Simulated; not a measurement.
# Si4O12Fe4, PBE +U: a self-consistent calculation at fixed positions

Program: an electronic-structure code (development build), plane waves with its own PAW datasets. The cell is a known structure type with other elements put in, at an estimated volume. It was generated, and needn't be a real material. It carries a charge of +1 e.

## Input

Lengths are in Å, energies in eV and positions fractional. Keys for the starting density, mixing and convergence are left out.

```yaml
crystal:
  lattice:
    - [2.37477108, 4.11322044, 0.0]
    - [-4.74954216, 8.22644088, 0.0]
    - [0.0, -2.74214696, 4.95760629]
  atoms:
    - { symbol: Si, position: [0.25, 0.125, 0.75] }
    - { symbol: Si, position: [0.25, 0.625, 0.75] }
    - { symbol: Si, position: [0.75, 0.375, 0.25] }
    - { symbol: Si, position: [0.75, 0.875, 0.25] }
    - { symbol: O, position: [0.95, 0.125, 0.75] }
    - { symbol: O, position: [0.95, 0.625, 0.75] }
    - { symbol: O, position: [0.55, 0.475, 0.75] }
    - { symbol: O, position: [0.55, 0.975, 0.75] }
    - { symbol: O, position: [0.25, 0.275, 0.75] }
    - { symbol: O, position: [0.25, 0.775, 0.75] }
    - { symbol: O, position: [0.05, 0.375, 0.25] }
    - { symbol: O, position: [0.05, 0.875, 0.25] }
    - { symbol: O, position: [0.45, 0.025, 0.25] }
    - { symbol: O, position: [0.45, 0.525, 0.25] }
    - { symbol: O, position: [0.75, 0.225, 0.25] }
    - { symbol: O, position: [0.75, 0.725, 0.25] }
    - { symbol: Fe, position: [0.0, 0.0, 0.0], spin: 4.0 }
    - { symbol: Fe, position: [0.0, 0.5, 0.0], spin: 4.0 }
    - { symbol: Fe, position: [0.5, 0.25, 0.5], spin: -4.0 }
    - { symbol: Fe, position: [0.5, 0.75, 0.5], spin: -4.0 }
kpoints:
  mp_grid: { grid: [5, 3, 4], shift: [0.5, 0.5, 0.0] }
magnetization:
  spin_polarized: true
scf:
  occupations: { method: fermi_dirac }
hamiltonian:
  pseudopotentials: { kind: paw }
  xc: pbe
  hubbard:
    projectors: all-electron-ortho-atomic
    sites: [{ species: Fe, l: d, u_eff: 2.18 }]
total_charge: 1
basis:
  ecutwfc: 420
```

## Result

- Free energy: -27276.6921 eV per cell, -1363.8346 eV per atom (its zero depends on the PAW datasets)
- Energy extrapolated to zero smearing: -27276.5857 eV per cell
- Valence electrons: 151
- k-points at the start of the run: 31
- Spin: collinear
- Total spin moment of the cell: about 0.0 μB

Electrons near each atom are the smooth valence density's integral over a sphere (radii in Å: Si 1.40, O 0.95, Fe 1.40). The spheres may overlap, only waves up to 11 Å⁻¹ are summed, and the values aren't ionic charges. The spin moments are the program's own, from other spheres that don't overlap.

| Atom | Electrons | Spin moment, μB |
|---|---|---|
| Si 1 | 9.38 | 0.00 |
| Si 2 | 9.38 | 0.00 |
| Si 3 | 9.38 | 0.00 |
| Si 4 | 9.38 | 0.00 |
| O 5 | 6.02 | 0.00 |
| O 6 | 6.02 | 0.00 |
| O 7 | 6.02 | 0.00 |
| O 8 | 6.02 | 0.00 |
| O 9 | 6.02 | 0.00 |
| O 10 | 6.02 | 0.00 |
| O 11 | 6.02 | 0.00 |
| O 12 | 6.02 | 0.00 |
| O 13 | 6.02 | 0.00 |
| O 14 | 6.02 | 0.00 |
| O 15 | 6.02 | 0.00 |
| O 16 | 6.02 | 0.00 |
| Fe 17 | 15.52 | 3.56 |
| Fe 18 | 15.52 | 3.56 |
| Fe 19 | 15.52 | -3.56 |
| Fe 20 | 15.52 | -3.56 |

Long-wave Fourier components of the smooth valence density, as the integral over the cell of the density times exp(-iG·r), in electrons:

| h k l | d, Å | Re | Im |
|---|---|---|---|
| 1 0 0 | 3.964 | -0.05 | 0.00 |
| 1 2 -1 | 3.964 | 0.05 | 0.00 |
| 0 2 -1 | 3.599 | 35.6 | 0.00 |
| 1 0 -1 | 3.599 | 35.7 | 0.00 |
| 1 2 0 | 3.599 | 35.7 | 0.00 |
| 0 2 1 | 2.758 | 52.9 | 0.00 |
| 1 0 1 | 2.758 | 52.9 | 0.00 |
| 1 2 -2 | 2.758 | 52.9 | 0.00 |
| 0 0 2 | 2.479 | -9.85 | 0.00 |
| 1 0 -2 | 2.410 | 0.25 | 0.00 |
| 1 2 1 | 2.410 | -0.26 | 0.00 |
| 1 -2 0 | 2.375 | 18.4 | 0.00 |
| 1 4 -1 | 2.375 | 18.4 | 0.00 |
| 2 2 -1 | 2.375 | 18.5 | 0.00 |

This state isn't known to be the ground state.
